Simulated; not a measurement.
# H6Al6Sr3S6Bi2, r2SCAN: a self-consistent calculation at fixed positions

Program: an electronic-structure code (development build), plane waves with its own PAW datasets. The cell is a stack of two films. It was generated, and needn't be a real material.

## Input

Lengths are in Å, energies in eV and positions fractional. Keys for the starting density, mixing and convergence are left out.

```yaml
crystal:
  lattice:
    - [4.578867, 0.022277, 0.056226]
    - [-0.021802, -4.594415, 0.018961]
    - [0.257042, -0.088569, 21.351814]
  atoms:
    - { symbol: H, position: [0.681497, 0.87855, 0.16096] }
    - { symbol: H, position: [0.679922, 0.350697, 0.36291] }
    - { symbol: H, position: [0.660249, 0.87302, 0.547545] }
    - { symbol: H, position: [0.405738, 0.876456, 0.031721] }
    - { symbol: H, position: [0.441565, 0.386605, 0.23026] }
    - { symbol: H, position: [0.460231, 0.885842, 0.415866] }
    - { symbol: Al, position: [0.029114, 0.807036, 0.157402] }
    - { symbol: Al, position: [0.992286, 0.401983, 0.348123] }
    - { symbol: Al, position: [0.013165, 0.892838, 0.553709] }
    - { symbol: Al, position: [0.098089, 0.812087, 0.014346] }
    - { symbol: Al, position: [0.117282, 0.318704, 0.226617] }
    - { symbol: Al, position: [0.088536, 0.908055, 0.416913] }
    - { symbol: Sr, position: [0.530289, 0.379637, 0.091606] }
    - { symbol: Sr, position: [0.556442, 0.895294, 0.290607] }
    - { symbol: Sr, position: [0.545699, 0.363049, 0.478939] }
    - { symbol: S, position: [0.195233, 0.736048, 0.731296] }
    - { symbol: S, position: [0.772856, 0.274445, 0.946504] }
    - { symbol: S, position: [0.77815, 0.195671, 0.734158] }
    - { symbol: S, position: [0.245209, 0.728464, 0.950166] }
    - { symbol: S, position: [0.213124, 0.202651, 0.627853] }
    - { symbol: S, position: [0.721826, 0.785993, 0.846352] }
    - { symbol: Bi, position: [0.782725, 0.730228, 0.633356] }
    - { symbol: Bi, position: [0.292343, 0.213028, 0.840626] }
kpoints:
  mp_grid: { grid: [4, 4, 1], shift: [0.0, 0.0, 0.5] }
magnetization:
  spin_polarized: false
scf:
  occupations: { method: fermi_dirac }
  lower_state_search: "off"
hamiltonian:
  pseudopotentials: { kind: paw }
  xc: r2scan
basis:
  ecutwfc: 500
```

## Result

- Free energy: -44249.6834 eV per cell, -1923.8993 eV per atom (its zero depends on the PAW datasets)
- Energy extrapolated to zero smearing: -44249.5190 eV per cell
- Valence electrons: 120
- k-points at the start of the run: 10
- Spin: not polarised

Electrons near each atom are the smooth valence density's integral over a sphere (radii in Å: H 0.66, Al 1.40, Sr 1.40, S 1.32, Bi 1.40). The spheres may overlap, only waves up to 11 Å⁻¹ are summed, and the values aren't ionic charges.

| Atom | Electrons |
|---|---|
| H 1 | 0.69 |
| H 2 | 0.75 |
| H 3 | 0.73 |
| H 4 | 0.73 |
| H 5 | 0.73 |
| H 6 | 0.68 |
| Al 7 | 2.09 |
| Al 8 | 2.33 |
| Al 9 | 2.85 |
| Al 10 | 3.64 |
| Al 11 | 2.28 |
| Al 12 | 2.08 |
| Sr 13 | 7.97 |
| Sr 14 | 8.00 |
| Sr 15 | 7.98 |
| S 16 | 4.99 |
| S 17 | 5.05 |
| S 18 | 4.97 |
| S 19 | 5.74 |
| S 20 | 5.19 |
| S 21 | 5.01 |
| Bi 22 | 12.96 |
| Bi 23 | 12.42 |

Long-wave Fourier components of the smooth valence density, as its integral over the cell times exp(-iG·r), in electrons:

| h k l | d, Å | Re | Im |
|---|---|---|---|
| 0 0 1 | 21.346 | 0.47 | 20.6 |
| 0 0 2 | 10.673 | -4.84 | 0.59 |
| 0 0 3 | 7.115 | 2.29 | 7.19 |
| 0 0 4 | 5.337 | -11.2 | -3.55 |
| 0 1 0 | 4.594 | 2.21 | -1.46 |
| 1 0 0 | 4.578 | -12.2 | 4.11 |
| 0 1 1 | 4.499 | -1.15 | -3.95 |
| 1 0 1 | 4.498 | 0.06 | -0.30 |
| 0 1 -1 | 4.484 | -1.03 | -9.06 |
| 1 0 -1 | 4.454 | -4.31 | -20.3 |
| 0 0 5 | 4.269 | -4.45 | -16.2 |
| 1 0 2 | 4.245 | 7.84 | -3.82 |
| 0 1 2 | 4.233 | 1.65 | 2.78 |
| 0 1 -2 | 4.207 | -19.5 | -8.92 |

This state isn't known to be the ground state.
